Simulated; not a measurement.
# O10Mo2V2, PBE +U: a self-consistent calculation at fixed positions

Program: an electronic-structure code (development build), plane waves with its own PAW datasets. The cell matches entry 1535988 of the Crystallography Open Database, at 1.017 times its volume per atom.

## Input

Lengths are in Å, energies in eV and positions fractional. Keys for the starting density, mixing and convergence are left out.

```yaml
crystal:
  lattice:
    - [6.64504876, 0.0, 0.0]
    - [0.0, 6.64504876, 0.0]
    - [0.0, 0.0, 4.28863993]
  atoms:
    - { symbol: O, position: [0.25, 0.25, 0.2327] }
    - { symbol: O, position: [0.75, 0.75, 0.7673] }
    - { symbol: O, position: [0.7034, 0.4623, 0.2597] }
    - { symbol: O, position: [0.0377, 0.7034, 0.2597] }
    - { symbol: O, position: [0.7966, 0.0377, 0.2597] }
    - { symbol: O, position: [0.4623, 0.7966, 0.2597] }
    - { symbol: O, position: [0.2966, 0.5377, 0.7403] }
    - { symbol: O, position: [0.9623, 0.2966, 0.7403] }
    - { symbol: O, position: [0.2034, 0.9623, 0.7403] }
    - { symbol: O, position: [0.5377, 0.2034, 0.7403] }
    - { symbol: Mo, position: [0.25, 0.75, 0.5] }
    - { symbol: Mo, position: [0.75, 0.25, 0.5] }
    - { symbol: V, position: [0.25, 0.25, 0.8395] }
    - { symbol: V, position: [0.75, 0.75, 0.1605] }
kpoints:
  mp_grid: { grid: [3, 3, 4], shift: [0.5, 0.5, 0.5] }
magnetization:
  spin_polarized: true
scf:
  occupations: { method: cold, width: 0.1781 }
hamiltonian:
  pseudopotentials: { kind: paw }
  xc: pbe
  hubbard:
    projectors: all-electron-ortho-atomic
    sites:
      - { species: Mo, l: d, u: 1.51, j: 0.76 }
      - { species: V, l: d, u: 1.89, j: 0.52 }
basis:
  ecutwfc: 420
```

## Result

- Free energy: -21412.1153 eV per cell, -1529.4368 eV per atom (its zero depends on the PAW datasets)
- Energy extrapolated to zero smearing: -21412.1153 eV per cell
- Valence electrons: 114
- k-points at the start of the run: 18 (the crystal's symmetry wasn't imposed)
- Spin: collinear
- Total spin moment of the cell: about 0.0 μB

Electrons near each atom are the smooth valence density's integral over a sphere (radii in Å: O 0.95, Mo 1.40, V 1.40). The spheres may overlap, only waves up to 11 Å⁻¹ are summed, and the values aren't ionic charges. The spin moments are the program's own, from other spheres that don't overlap.

| Atom | Electrons | Spin moment, μB |
|---|---|---|
| O 1 | 5.61 | -0.09 |
| O 2 | 5.61 | 0.09 |
| O 3 | 5.76 | 0.01 |
| O 4 | 5.76 | 0.01 |
| O 5 | 5.76 | 0.01 |
| O 6 | 5.76 | 0.01 |
| O 7 | 5.76 | -0.01 |
| O 8 | 5.76 | -0.01 |
| O 9 | 5.76 | -0.01 |
| O 10 | 5.76 | -0.01 |
| Mo 11 | 14.28 | 0.00 |
| Mo 12 | 14.28 | 0.00 |
| V 13 | 13.21 | 0.67 |
| V 14 | 13.21 | -0.67 |

Long-wave Fourier components of the smooth valence density, as its integral over the cell times exp(-iG·r), in electrons:

| h k l | d, Å | Re | Im |
|---|---|---|---|
| 1 1 0 | 4.699 | -0.97 | 0.00 |
| 1 -1 0 | 4.699 | 0.97 | 0.00 |
| 0 0 1 | 4.289 | -10.4 | 0.00 |
| 0 1 1 | 3.603 | 19.8 | 0.00 |
| 0 1 -1 | 3.603 | -19.8 | 0.00 |
| 1 0 1 | 3.603 | 19.8 | 0.00 |
| 1 0 -1 | 3.603 | -19.8 | 0.00 |
| 0 2 0 | 3.322 | -42.0 | 0.00 |
| 2 0 0 | 3.322 | -42.0 | 0.00 |
| 1 1 1 | 3.168 | -26.4 | 0.00 |
| 1 1 -1 | 3.168 | -26.4 | 0.00 |
| 1 -1 1 | 3.168 | 26.4 | 0.00 |
| 1 -1 -1 | 3.168 | 26.4 | 0.00 |
| 0 2 1 | 2.627 | 4.02 | 0.00 |

This state isn't known to be the ground state.
